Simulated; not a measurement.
# F3La, a composed functional: a self-consistent calculation at fixed positions

Program: an electronic-structure code (development build), plane waves with its own PAW datasets. The cell is strained, with displaced atoms. It was generated, and needn't be a real material.

## Input

Lengths are in Å, energies in eV and positions fractional. Keys for the starting density, mixing and convergence are left out.

```yaml
crystal:
  lattice:
    - [0.001998, 3.901245, 0.001367]
    - [3.894825, 0.001998, -0.000136]
    - [1.94853, 1.950429, -3.405183]
  atoms:
    - { symbol: F, position: [0.207456, 0.76921, 0.461888] }
    - { symbol: F, position: [0.732018, 0.21726, 0.455037] }
    - { symbol: La, position: [0.009699, 0.988154, 0.033785] }
    - { symbol: F, position: [0.548878, 0.545257, 0.952369] }
kpoints:
  mp_grid: { grid: [5, 5, 5], shift: [0.5, 0.5, 0.5] }
magnetization:
  spin_polarized: false
scf:
  occupations: { method: gaussian, width: 0.0464 }
  lower_state_search: "off"
hamiltonian:
  pseudopotentials: { kind: paw }
  xc: { exchange: b88, correlation: pbe }
basis:
  ecutwfc: 420
```

## Result

- Free energy: -8710.7985 eV per cell, -2177.6996 eV per atom (its zero depends on the PAW datasets)
- Energy extrapolated to zero smearing: -8710.7985 eV per cell
- Valence electrons: 32
- k-points at the start of the run: 63
- Spin: not polarised

Electrons near each atom are the smooth valence density's integral over a sphere (radii in Å: F 0.96, La 1.40). The spheres may overlap, only waves up to 11 Å⁻¹ are summed, and the values aren't ionic charges.

| Atom | Electrons |
|---|---|
| F 1 | 6.76 |
| F 2 | 6.75 |
| La 3 | 8.14 |
| F 4 | 6.71 |

Long-wave Fourier components of the smooth valence density, as its integral over the cell times exp(-iG·r), in electrons:

| h k l | d, Å | Re | Im |
|---|---|---|---|
| 0 0 1 | 3.406 | -0.95 | -2.35 |
| 1 0 0 | 3.386 | 0.08 | 1.65 |
| 1 0 1 | 3.384 | -1.85 | -1.54 |
| 0 1 1 | 3.381 | -3.18 | -1.37 |
| 0 1 0 | 3.381 | 1.05 | 2.08 |
| 1 1 1 | 2.758 | -0.71 | -7.17 |
| 1 -1 0 | 2.755 | -1.37 | -2.09 |
| 1 1 0 | 2.144 | 13.9 | -0.41 |
| 1 1 2 | 2.143 | 12.2 | 5.18 |
| 1 -1 -1 | 2.143 | 14.2 | -2.19 |
| 1 -1 1 | 2.141 | 13.6 | 3.92 |
| 1 0 -1 | 1.963 | -2.62 | 2.48 |
| 1 0 2 | 1.962 | -2.30 | -1.55 |
| 0 1 2 | 1.962 | -1.07 | -0.78 |

This state isn't known to be the ground state.
